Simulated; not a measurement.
# Se4Al2Mn, PBE with spin-orbit coupling: a self-consistent calculation at fixed positions

Program: an electronic-structure code (development build), plane waves with its own PAW datasets. The cell is a known structure type with other elements put in, at an estimated volume. It was generated, and needn't be a real material.

## Input

Lengths are in Å, energies in eV and positions fractional. Keys for the starting density, mixing and convergence are left out.

```yaml
crystal:
  lattice:
    - [0.0, 5.649247, 0.0]
    - [5.649247, 0.0, 0.0]
    - [2.824623, 2.824623, -5.249169]
  atoms:
    - { symbol: Se, position: [0.405, 0.405, 0.73] }
    - { symbol: Se, position: [0.595, 0.135, 0.27] }
    - { symbol: Se, position: [0.865, 0.865, 0.73] }
    - { symbol: Se, position: [0.135, 0.595, 0.27] }
    - { symbol: Al, position: [0.75, 0.25, 0.5] }
    - { symbol: Al, position: [0.5, 0.5, 0.0] }
    - { symbol: Mn, position: [0.0, 0.0, 0.0], spin: 4.5, spin_axis: [0.42822, 0.42822, -0.79578] }
kpoints:
  mp_grid: { grid: [4, 4, 4], shift: [0.0, 0.0, 0.0] }
magnetization:
  noncollinear: true
  spin_orbit: true
scf:
  occupations: { method: fermi_dirac }
hamiltonian:
  pseudopotentials: { kind: paw_fr }
  xc: pbe
basis:
  ecutwfc: 420
```

## Result

- Free energy: -26855.8393 eV per cell, -3836.5485 eV per atom (its zero depends on the PAW datasets)
- Energy extrapolated to zero smearing: -26855.8392 eV per cell
- Valence electrons: 85
- k-points at the start of the run: 64
- Spin: spinor wavefunctions
- Total spin moment of the cell: about (0.3, 0.3, -5.0) μB

Electrons near each atom are the smooth valence density's integral over a sphere (radii in Å: Se 1.40, Al 1.40, Mn 1.40). The spheres may overlap, only waves up to 11 Å⁻¹ are summed, and the values aren't ionic charges. The spin moments are the program's own, under a smooth weight round each atom that overlaps its neighbours', so an atom can show some of a neighbour's spin and they needn't add up to the total.

| Atom | Electrons | Spin moment (x, y, z), μB |
|---|---|---|
| Se 1 | 15.23 | 0.00, 0.00, -0.05 |
| Se 2 | 15.23 | 0.00, 0.00, -0.05 |
| Se 3 | 15.23 | 0.00, 0.00, -0.05 |
| Se 4 | 15.23 | 0.00, 0.00, -0.05 |
| Al 5 | 2.45 | 0.00, 0.00, -0.03 |
| Al 6 | 2.53 | 0.00, 0.00, -0.03 |
| Mn 7 | 13.96 | 0.24, 0.24, -4.01 |

Long-wave Fourier components of the smooth valence density, as its integral over the cell times exp(-iG·r), in electrons:

| h k l | d, Å | Re | Im |
|---|---|---|---|
| 0 0 1 | 5.249 | 5.95 | 0.00 |
| 0 1 0 | 4.975 | 6.62 | -1.53 |
| 1 0 0 | 4.975 | 6.62 | 1.53 |
| 0 1 1 | 4.975 | 6.62 | 1.53 |
| 1 0 1 | 4.975 | 6.62 | -1.53 |
| 1 -1 0 | 3.995 | 12.5 | 0.00 |
| 1 1 1 | 3.995 | 12.5 | 0.00 |
| 1 1 0 | 3.179 | 11.7 | 44.3 |
| 1 -1 1 | 3.179 | 11.7 | 44.3 |
| 1 -1 -1 | 3.179 | 11.7 | -44.3 |
| 1 1 2 | 3.179 | 11.7 | -44.3 |
| 0 1 -1 | 2.975 | 14.4 | 0.32 |
| 1 0 -1 | 2.975 | 14.4 | -0.32 |
| 0 1 2 | 2.975 | 14.4 | -0.32 |

This state isn't known to be the ground state.
